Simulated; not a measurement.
# Ba2FeUO6, r2SCAN +U: a self-consistent calculation at fixed positions

Program: an electronic-structure code (development build), plane waves with its own PAW datasets. The cell matches entry 1001094 of the Crystallography Open Database, at 1.018 times its volume per atom.

## Input

Lengths are in Å, energies in eV and positions fractional. Keys for the starting density, mixing and convergence are left out.

```yaml
crystal:
  lattice:
    - [0.0, 4.205471, 4.205471]
    - [4.205471, 0.0, 4.205471]
    - [4.205471, 4.205471, 0.0]
  atoms:
    - { symbol: Ba, position: [0.25, 0.25, 0.25], spin: 0.0 }
    - { symbol: Ba, position: [0.75, 0.75, 0.75], spin: 0.0 }
    - { symbol: Fe, position: [0.5, 0.5, 0.5], spin: 4.0 }
    - { symbol: U, position: [0.0, 0.0, 0.0], spin: 2.0 }
    - { symbol: O, position: [0.741, 0.259, 0.259], spin: 0.0 }
    - { symbol: O, position: [0.259, 0.741, 0.259], spin: 0.0 }
    - { symbol: O, position: [0.259, 0.741, 0.741], spin: 0.0 }
    - { symbol: O, position: [0.741, 0.259, 0.741], spin: 0.0 }
    - { symbol: O, position: [0.259, 0.259, 0.741], spin: 0.0 }
    - { symbol: O, position: [0.741, 0.741, 0.259], spin: 0.0 }
kpoints:
  mp_grid: { grid: [4, 4, 4], shift: [0.0, 0.0, 0.0] }
magnetization:
  spin_polarized: true
scf:
  occupations: { method: methfessel_paxton, width: 0.1728 }
hamiltonian:
  pseudopotentials: { kind: paw }
  xc: r2scan
  hubbard:
    projectors: all-electron-ortho-atomic
    sites:
      - { species: Fe, l: d, u_eff: 6.96 }
      - { species: U, l: f, u_eff: 4.57 }
    double_counting: amf
basis:
  ecutwfc: 500
```

## Result

- Free energy: -33945.5362 eV per cell, -3394.5536 eV per atom (its zero depends on the PAW datasets)
- Energy extrapolated to zero smearing: -33945.5362 eV per cell
- Valence electrons: 86
- k-points at the start of the run: 36 (the crystal's symmetry wasn't imposed)
- Spin: collinear
- Total spin moment of the cell: about 2.0 μB

Electrons near each atom are the smooth valence density's integral over a sphere (radii in Å: Ba 1.40, Fe 1.40, U 1.40, O 0.95). The spheres may overlap, only waves up to 11 Å⁻¹ are summed, and the values aren't ionic charges. The spin moments are the program's own, from other spheres that don't overlap.

| Atom | Electrons | Spin moment, μB |
|---|---|---|
| Ba 1 | 7.36 | 0.00 |
| Ba 2 | 7.36 | 0.00 |
| Fe 3 | 15.70 | 0.72 |
| U 4 | 11.21 | 0.80 |
| O 5 | 5.72 | 0.03 |
| O 6 | 5.72 | 0.03 |
| O 7 | 5.72 | 0.03 |
| O 8 | 5.72 | 0.03 |
| O 9 | 5.72 | 0.03 |
| O 10 | 5.72 | 0.03 |

Long-wave Fourier components of the smooth valence density, as the integral over the cell of the density times exp(-iG·r), in electrons:

| h k l | d, Å | Re | Im |
|---|---|---|---|
| 0 1 0 | 4.856 | -6.05 | 0.00 |
| 1 0 0 | 4.856 | -6.05 | 0.00 |
| 1 1 1 | 4.856 | -6.06 | 0.00 |
| 0 0 1 | 4.856 | -6.05 | 0.00 |
| 0 1 1 | 4.205 | 20.9 | 0.00 |
| 1 0 1 | 4.205 | 20.9 | 0.00 |
| 1 1 0 | 4.205 | 20.9 | 0.00 |
| 1 1 2 | 2.974 | 14.2 | 0.00 |
| 1 2 1 | 2.974 | 14.2 | 0.00 |
| 1 -1 0 | 2.974 | 14.1 | 0.00 |
| 2 1 1 | 2.974 | 14.2 | 0.00 |
| 0 1 -1 | 2.974 | 14.1 | 0.00 |
| 1 0 -1 | 2.974 | 14.1 | 0.00 |
| 0 2 1 | 2.536 | -5.68 | 0.00 |

This state isn't known to be the ground state. An open f shell has many self-consistent states, and a run often ends in a higher one.
